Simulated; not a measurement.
# Au8La6, a composed functional: a self-consistent calculation at fixed positions

Program: an electronic-structure code (development build), plane waves with its own PAW datasets. The cell is a known structure type with other elements put in, at an estimated volume. It was generated, and needn't be a real material.

## Input

Lengths are in Å, energies in eV and positions fractional. Keys for the starting density, mixing and convergence are left out.

```yaml
crystal:
  lattice:
    - [6.947239, 4.010993, 2.066542]
    - [-6.947239, 4.010993, 2.066542]
    - [0.0, -8.021976, 2.066542]
  atoms:
    - { symbol: Au, position: [0.43849, 0.76584, 0.92842] }
    - { symbol: Au, position: [0.92842, 0.43849, 0.76584] }
    - { symbol: Au, position: [0.76584, 0.92842, 0.43849] }
    - { symbol: Au, position: [0.56151, 0.23416, 0.07158] }
    - { symbol: Au, position: [0.07158, 0.56151, 0.23416] }
    - { symbol: Au, position: [0.23416, 0.07158, 0.56151] }
    - { symbol: Au, position: [0.0, 0.0, 0.0] }
    - { symbol: Au, position: [0.5, 0.5, 0.5] }
    - { symbol: La, position: [0.26988, 0.39689, 0.01303] }
    - { symbol: La, position: [0.01303, 0.26988, 0.39689] }
    - { symbol: La, position: [0.39689, 0.01303, 0.26988] }
    - { symbol: La, position: [0.73012, 0.60311, 0.98697] }
    - { symbol: La, position: [0.98697, 0.73012, 0.60311] }
    - { symbol: La, position: [0.60311, 0.98697, 0.73012] }
kpoints:
  mp_grid: { grid: [3, 3, 3], shift: [0.5, 0.5, 0.5] }
magnetization:
  spin_polarized: false
scf:
  occupations: { method: fermi_dirac }
  lower_state_search: "off"
hamiltonian:
  pseudopotentials: { kind: paw }
  xc: { exchange: r2scan, correlation: pbe }
basis:
  ecutwfc: 500
```

## Result

- Free energy: -142889.1025 eV per cell, -10206.3645 eV per atom (its zero depends on the PAW datasets)
- Energy extrapolated to zero smearing: -142888.9470 eV per cell
- Valence electrons: 218
- k-points at the start of the run: 6
- Spin: not polarised

Electrons near each atom are the smooth valence density's integral over a sphere (radii in Å: Au 1.40, La 1.40). The spheres may overlap, only waves up to 11 Å⁻¹ are summed, and the values aren't ionic charges.

| Atom | Electrons |
|---|---|
| Au 1 | 17.94 |
| Au 2 | 17.94 |
| Au 3 | 17.94 |
| Au 4 | 17.94 |
| Au 5 | 17.94 |
| Au 6 | 17.94 |
| Au 7 | 17.99 |
| Au 8 | 17.88 |
| La 9 | 8.21 |
| La 10 | 8.21 |
| La 11 | 8.21 |
| La 12 | 8.21 |
| La 13 | 8.21 |
| La 14 | 8.21 |

Long-wave Fourier components of the smooth valence density, as its integral over the cell times exp(-iG·r), in electrons:

| h k l | d, Å | Re | Im |
|---|---|---|---|
| 1 -1 0 | 6.947 | 0.36 | 0.00 |
| 0 1 -1 | 6.947 | 0.36 | 0.00 |
| 1 0 -1 | 6.947 | 0.36 | 0.00 |
| 0 0 1 | 5.511 | 3.53 | 0.00 |
| 0 1 0 | 5.511 | 3.53 | 0.00 |
| 1 0 0 | 5.511 | 3.53 | 0.00 |
| 1 1 -1 | 4.318 | -19.5 | 0.00 |
| 1 -1 1 | 4.318 | -19.5 | 0.00 |
| 1 -1 -1 | 4.318 | -19.5 | 0.00 |
| 1 -2 1 | 4.011 | 27.5 | 0.00 |
| 2 -1 -1 | 4.011 | 27.5 | 0.00 |
| 1 1 -2 | 4.011 | 27.5 | 0.00 |
| 0 1 -2 | 3.667 | 43.5 | 0.00 |
| 0 2 -1 | 3.667 | -15.6 | 0.00 |

This state isn't known to be the ground state.
